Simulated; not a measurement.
# F6PtMnCl, PBE: a self-consistent calculation at fixed positions

Program: an electronic-structure code (development build), plane waves with its own PAW datasets. The cell is a crystal's, with a point defect. It was generated, and needn't be a real material.

## Input

Lengths are in Å, energies in eV and positions fractional. Keys for the starting density, mixing and convergence are left out.

```yaml
crystal:
  lattice:
    - [5.424067, -0.108653, 0.109086]
    - [-2.80613, 5.0048, -0.098798]
    - [0.164387, -3.347933, 5.07319]
  atoms:
    - { symbol: F, position: [0.239949, 0.884121, 0.752868] }
    - { symbol: F, position: [0.882129, 0.110438, 0.771958] }
    - { symbol: F, position: [0.648121, 0.527661, 0.760311] }
    - { symbol: F, position: [0.754224, 0.082666, 0.238053] }
    - { symbol: F, position: [0.123945, 0.900114, 0.249184] }
    - { symbol: F, position: [0.360314, 0.489825, 0.249929] }
    - { symbol: Pt, position: [0.997084, 0.99554, 0.993663] }
    - { symbol: Mn, position: [0.509213, 0.009318, 0.506145] }
    - { symbol: Cl, position: [0.292997, 0.643406, 0.907676] }
kpoints:
  mp_grid: { grid: [4, 5, 4], shift: [0.5, 0.5, 0.5] }
magnetization:
  spin_polarized: false
scf:
  occupations: { method: fermi_dirac }
  lower_state_search: "off"
hamiltonian:
  pseudopotentials: { kind: paw }
  xc: pbe
basis:
  ecutwfc: 420
```

## Result

- Free energy: -22341.1431 eV per cell, -2482.3492 eV per atom (its zero depends on the PAW datasets)
- Energy extrapolated to zero smearing: -22340.9121 eV per cell
- Valence electrons: 82
- k-points at the start of the run: 40
- Spin: not polarised

Electrons near each atom are the smooth valence density's integral over a sphere (radii in Å: F 0.96, Pt 1.40, Mn 1.40, Cl 1.28). The spheres may overlap, only waves up to 11 Å⁻¹ are summed, and the values aren't ionic charges.

| Atom | Electrons |
|---|---|
| F 1 | 6.67 |
| F 2 | 6.64 |
| F 3 | 6.64 |
| F 4 | 6.69 |
| F 5 | 6.61 |
| F 6 | 6.61 |
| Pt 7 | 16.99 |
| Mn 8 | 13.76 |
| Cl 9 | 6.05 |

Long-wave Fourier components of the smooth valence density, as its integral over the cell times exp(-iG·r), in electrons:

| h k l | d, Å | Re | Im |
|---|---|---|---|
| 0 0 1 | 5.040 | 8.28 | 3.86 |
| 0 1 -1 | 4.726 | 3.12 | 5.63 |
| 1 -1 0 | 4.544 | 2.58 | 4.90 |
| 1 0 0 | 4.501 | 2.18 | -3.90 |
| 1 -1 1 | 4.154 | 27.4 | 1.65 |
| 0 1 0 | 4.107 | 29.3 | 4.79 |
| 1 0 -1 | 3.932 | 27.1 | -2.95 |
| 0 1 -2 | 3.029 | 15.8 | 1.46 |
| 1 0 1 | 2.978 | 16.9 | -1.93 |
| 1 -1 -1 | 2.916 | 14.4 | 4.64 |
| 1 -2 1 | 2.866 | 9.91 | 1.26 |
| 1 1 -1 | 2.770 | 7.94 | -1.45 |
| 2 -1 0 | 2.709 | 8.66 | 1.14 |
| 1 -1 2 | 2.615 | -6.02 | 1.17 |

This state isn't known to be the ground state.
